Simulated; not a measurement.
# Re4Rh2, a composed functional: a self-consistent calculation at fixed positions

Program: an electronic-structure code (development build), plane waves with its own PAW datasets. The cell is a known structure type with other elements put in, at an estimated volume. It was generated, and needn't be a real material.

## Input

Lengths are in Å, energies in eV and positions fractional. Keys for the starting density, mixing and convergence are left out.

```yaml
crystal:
  lattice:
    - [-2.759139, 2.759139, 2.458566]
    - [2.759139, -2.759139, 2.458566]
    - [2.759139, 2.759139, -2.458566]
  atoms:
    - { symbol: Re, position: [0.665, 0.165, 0.83] }
    - { symbol: Re, position: [0.165, 0.335, 0.5] }
    - { symbol: Re, position: [0.335, 0.835, 0.17] }
    - { symbol: Re, position: [0.835, 0.665, 0.5] }
    - { symbol: Rh, position: [0.25, 0.25, 0.0] }
    - { symbol: Rh, position: [0.75, 0.75, 0.0] }
kpoints:
  mp_grid: { grid: [5, 5, 5], shift: [0.5, 0.5, 0.5] }
magnetization:
  spin_polarized: false
scf:
  occupations: { method: fermi_dirac }
  lower_state_search: "off"
hamiltonian:
  pseudopotentials: { kind: paw }
  xc: { exchange: r2scan, correlation: pbesol }
basis:
  ecutwfc: 500
```

## Result

- Free energy: -56412.9002 eV per cell, -9402.1500 eV per atom (its zero depends on the PAW datasets)
- Energy extrapolated to zero smearing: -56412.8350 eV per cell
- Valence electrons: 94
- k-points at the start of the run: 18
- Spin: not polarised

Electrons near each atom are the smooth valence density's integral over a sphere (radii in Å: Re 1.40, Rh 1.40). The spheres may overlap, only waves up to 11 Å⁻¹ are summed, and the values aren't ionic charges.

| Atom | Electrons |
|---|---|
| Re 1 | 14.39 |
| Re 2 | 14.39 |
| Re 3 | 14.39 |
| Re 4 | 14.39 |
| Rh 5 | 18.06 |
| Rh 6 | 18.06 |

Long-wave Fourier components of the smooth valence density, as its integral over the cell times exp(-iG·r), in electrons:

| h k l | d, Å | Re | Im |
|---|---|---|---|
| 0 0 1 | 3.902 | 14.8 | 0.00 |
| 1 -1 0 | 3.902 | 14.8 | 0.00 |
| 1 -1 1 | 2.759 | 5.36 | 0.00 |
| 1 -1 -1 | 2.759 | 5.36 | 0.00 |
| 1 1 -1 | 2.459 | 8.14 | 0.00 |
| 0 1 1 | 2.206 | 16.4 | 0.00 |
| 0 1 -2 | 2.206 | -16.4 | 0.00 |
| 1 0 1 | 2.206 | -16.4 | 0.00 |
| 1 0 -2 | 2.206 | 16.4 | 0.00 |
| 1 -2 0 | 2.206 | -16.4 | 0.00 |
| 1 -2 1 | 2.206 | 16.4 | 0.00 |
| 2 -1 0 | 2.206 | 16.4 | 0.00 |
| 2 -1 -1 | 2.206 | -16.4 | 0.00 |
| 1 1 0 | 2.080 | -19.3 | 0.00 |

This state isn't known to be the ground state.
